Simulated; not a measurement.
# Lu2Co4, PBE: a self-consistent calculation at fixed positions

Program: an electronic-structure code (development build), plane waves with its own PAW datasets. The cell is strained, with displaced atoms. It was generated, and needn't be a real material.

## Input

Lengths are in Å, energies in eV and positions fractional. Keys for the starting density, mixing and convergence are left out.

```yaml
crystal:
  lattice:
    - [0.009472, 3.68556, 3.67692]
    - [3.6801, 0.007782, 3.678609]
    - [3.68631, 3.69346, 0.001572]
  atoms:
    - { symbol: Lu, position: [0.016527, 0.014392, 0.987238] }
    - { symbol: Lu, position: [0.265161, 0.218102, 0.226048] }
    - { symbol: Co, position: [0.615382, 0.628791, 0.604138] }
    - { symbol: Co, position: [0.0854, 0.658839, 0.603708] }
    - { symbol: Co, position: [0.643244, 0.625492, 0.104925] }
    - { symbol: Co, position: [0.643811, 0.101758, 0.608189] }
kpoints:
  mp_grid: { grid: [4, 4, 4], shift: [0.5, 0.0, 0.5] }
magnetization:
  spin_polarized: false
scf:
  occupations: { method: fermi_dirac, width: 0.0818 }
  lower_state_search: "off"
hamiltonian:
  pseudopotentials: { kind: paw }
  xc: pbe
basis:
  ecutwfc: 420
```

## Result

- Free energy: -49969.9079 eV per cell, -8328.3180 eV per atom (its zero depends on the PAW datasets)
- Energy extrapolated to zero smearing: -49969.7924 eV per cell
- Valence electrons: 118
- k-points at the start of the run: 32
- Spin: not polarised

Electrons near each atom are the smooth valence density's integral over a sphere (radii in Å: Lu 1.40, Co 1.39). The spheres may overlap, only waves up to 11 Å⁻¹ are summed, and the values aren't ionic charges.

| Atom | Electrons |
|---|---|
| Lu 1 | 22.94 |
| Lu 2 | 22.95 |
| Co 3 | 16.56 |
| Co 4 | 16.64 |
| Co 5 | 16.59 |
| Co 6 | 16.64 |

Long-wave Fourier components of the smooth valence density, as the integral over the cell of the density times exp(-iG·r), in electrons:

| h k l | d, Å | Re | Im |
|---|---|---|---|
| 1 1 1 | 4.257 | -3.97 | -4.64 |
| 0 0 1 | 4.255 | 0.34 | -0.54 |
| 0 1 0 | 4.245 | 7.73 | 2.69 |
| 1 0 0 | 4.242 | 1.80 | 2.72 |
| 1 0 1 | 3.686 | -2.84 | -2.26 |
| 0 1 1 | 3.678 | -3.59 | -7.19 |
| 1 1 0 | 3.677 | -2.25 | -5.61 |
| 1 1 2 | 2.609 | 29.8 | 6.91 |
| 0 1 -1 | 2.603 | 30.3 | -6.59 |
| 2 1 1 | 2.603 | 31.9 | -9.32 |
| 1 2 1 | 2.602 | 29.9 | -1.60 |
| 1 0 -1 | 2.599 | 30.6 | -8.63 |
| 1 -1 0 | 2.598 | 32.1 | -7.23 |
| 2 1 2 | 2.224 | 36.9 | -22.6 |

This state isn't known to be the ground state. Spin polarisation was switched off, and a magnetic state may lie much lower.
